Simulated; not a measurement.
# Cl8F24, r2SCAN: a self-consistent calculation at fixed positions

Program: an electronic-structure code (development build), plane waves with its own PAW datasets. The cell is a slab in vacuum. It was generated, and needn't be a real material.

## Input

Lengths are in Å, energies in eV and positions fractional. Keys for the starting density, mixing and convergence are left out.

```yaml
crystal:
  lattice:
    - [5.974117, 0.0, 0.0]
    - [-0.101744, 9.750498, 0.0]
    - [0.0, 0.0, 24.11686321]
  atoms:
    - { symbol: Cl, position: [0.270516, 0.080098, 0.40501242] }
    - { symbol: Cl, position: [0.249044, 0.85921, 0.57273889] }
    - { symbol: Cl, position: [0.769227, 0.326575, 0.35245048] }
    - { symbol: Cl, position: [0.74582, 0.113542, 0.52260748] }
    - { symbol: Cl, position: [0.264746, 0.602827, 0.37554311] }
    - { symbol: Cl, position: [0.255821, 0.392429, 0.53427194] }
    - { symbol: Cl, position: [0.730504, 0.668358, 0.47970014] }
    - { symbol: Cl, position: [0.703174, 0.440339, 0.64754952] }
    - { symbol: F, position: [0.266146, 0.926925, 0.43322751] }
    - { symbol: F, position: [0.246571, 0.696483, 0.59862472] }
    - { symbol: F, position: [0.720675, 0.335652, 0.41754246] }
    - { symbol: F, position: [0.72352, 0.163684, 0.5769248] }
    - { symbol: F, position: [0.272989, 0.388998, 0.46409559] }
    - { symbol: F, position: [0.227577, 0.157443, 0.63208605] }
    - { symbol: F, position: [0.758844, 0.803044, 0.46626298] }
    - { symbol: F, position: [0.770158, 0.591626, 0.61609286] }
    - { symbol: F, position: [0.501834, 0.058693, 0.42169634] }
    - { symbol: F, position: [0.540413, 0.841802, 0.58097222] }
    - { symbol: F, position: [0.481231, 0.304952, 0.36269108] }
    - { symbol: F, position: [0.440231, 0.116023, 0.52655968] }
    - { symbol: F, position: [0.977267, 0.59951, 0.37189905] }
    - { symbol: F, position: [0.949213, 0.384931, 0.53136448] }
    - { symbol: F, position: [0.043905, 0.654556, 0.48122528] }
    - { symbol: F, position: [0.050415, 0.440357, 0.64331687] }
    - { symbol: F, position: [0.488035, 0.669311, 0.48376401] }
    - { symbol: F, position: [0.46988, 0.446442, 0.64730283] }
    - { symbol: F, position: [0.517149, 0.622708, 0.36930839] }
    - { symbol: F, position: [0.516692, 0.397682, 0.53104249] }
    - { symbol: F, position: [0.038146, 0.318673, 0.36588072] }
    - { symbol: F, position: [0.008821, 0.103369, 0.52637878] }
    - { symbol: F, position: [0.944654, 0.046967, 0.40051577] }
    - { symbol: F, position: [0.957276, 0.856768, 0.58015166] }
kpoints:
  mp_grid: { grid: [3, 2, 1], shift: [0.0, 0.0, 0.0] }
magnetization:
  spin_polarized: false
scf:
  occupations: { method: fermi_dirac }
  lower_state_search: "off"
hamiltonian:
  pseudopotentials: { kind: paw }
  xc: r2scan
efield:
  axis: 3
  dipole_correction: true
basis:
  ecutwfc: 500
```

## Result

- Free energy: -28041.5682 eV per cell, -876.2990 eV per atom (its zero depends on the PAW datasets)
- Energy extrapolated to zero smearing: -28041.3206 eV per cell
- Valence electrons: 224
- k-points at the start of the run: 4
- Spin: not polarised

Electrons near each atom are the smooth valence density's integral over a sphere (radii in Å: Cl 1.28, F 0.96). The spheres may overlap, only waves up to 11 Å⁻¹ are summed, and the values aren't ionic charges.

| Atom | Electrons |
|---|---|
| Cl 1 | 7.67 |
| Cl 2 | 6.65 |
| Cl 3 | 7.26 |
| Cl 4 | 8.36 |
| Cl 5 | 7.22 |
| Cl 6 | 7.12 |
| Cl 7 | 9.22 |
| Cl 8 | 7.84 |
| F 9 | 6.74 |
| F 10 | 6.64 |
| F 11 | 6.76 |
| F 12 | 7.02 |
| F 13 | 6.66 |
| F 14 | 6.44 |
| F 15 | 7.08 |
| F 16 | 6.63 |
| F 17 | 6.99 |
| F 18 | 6.67 |
| F 19 | 6.73 |
| F 20 | 6.70 |
| F 21 | 6.70 |
| F 22 | 6.66 |
| F 23 | 6.67 |
| F 24 | 6.59 |
| F 25 | 6.97 |
| F 26 | 7.01 |
| F 27 | 6.86 |
| F 28 | 6.84 |
| F 29 | 6.75 |
| F 30 | 6.82 |
| F 31 | 6.62 |
| F 32 | 6.67 |

Long-wave Fourier components of the smooth valence density, as its integral over the cell times exp(-iG·r), in electrons:

| h k l | d, Å | Re | Im |
|---|---|---|---|
| 0 0 1 | 24.117 | -186 | -3.01 |
| 0 0 2 | 12.058 | 94.8 | 3.48 |
| 0 1 0 | 9.751 | -23.4 | -14.8 |
| 0 1 1 | 9.040 | 7.44 | 6.88 |
| 0 1 -1 | 9.040 | 17.1 | 10.7 |
| 0 0 3 | 8.039 | -3.72 | -0.07 |
| 0 1 2 | 7.582 | 17.8 | 5.20 |
| 0 1 -2 | 7.582 | 4.20 | 2.30 |
| 0 1 3 | 6.203 | -28.8 | -10.2 |
| 0 1 -3 | 6.203 | -20.9 | -12.8 |
| 0 0 4 | 6.029 | -42.7 | -6.39 |
| 1 0 0 | 5.974 | -4.72 | -1.54 |
| 1 0 1 | 5.799 | 4.39 | 1.52 |
| 1 0 -1 | 5.799 | 4.37 | 0.76 |

This state isn't known to be the ground state.
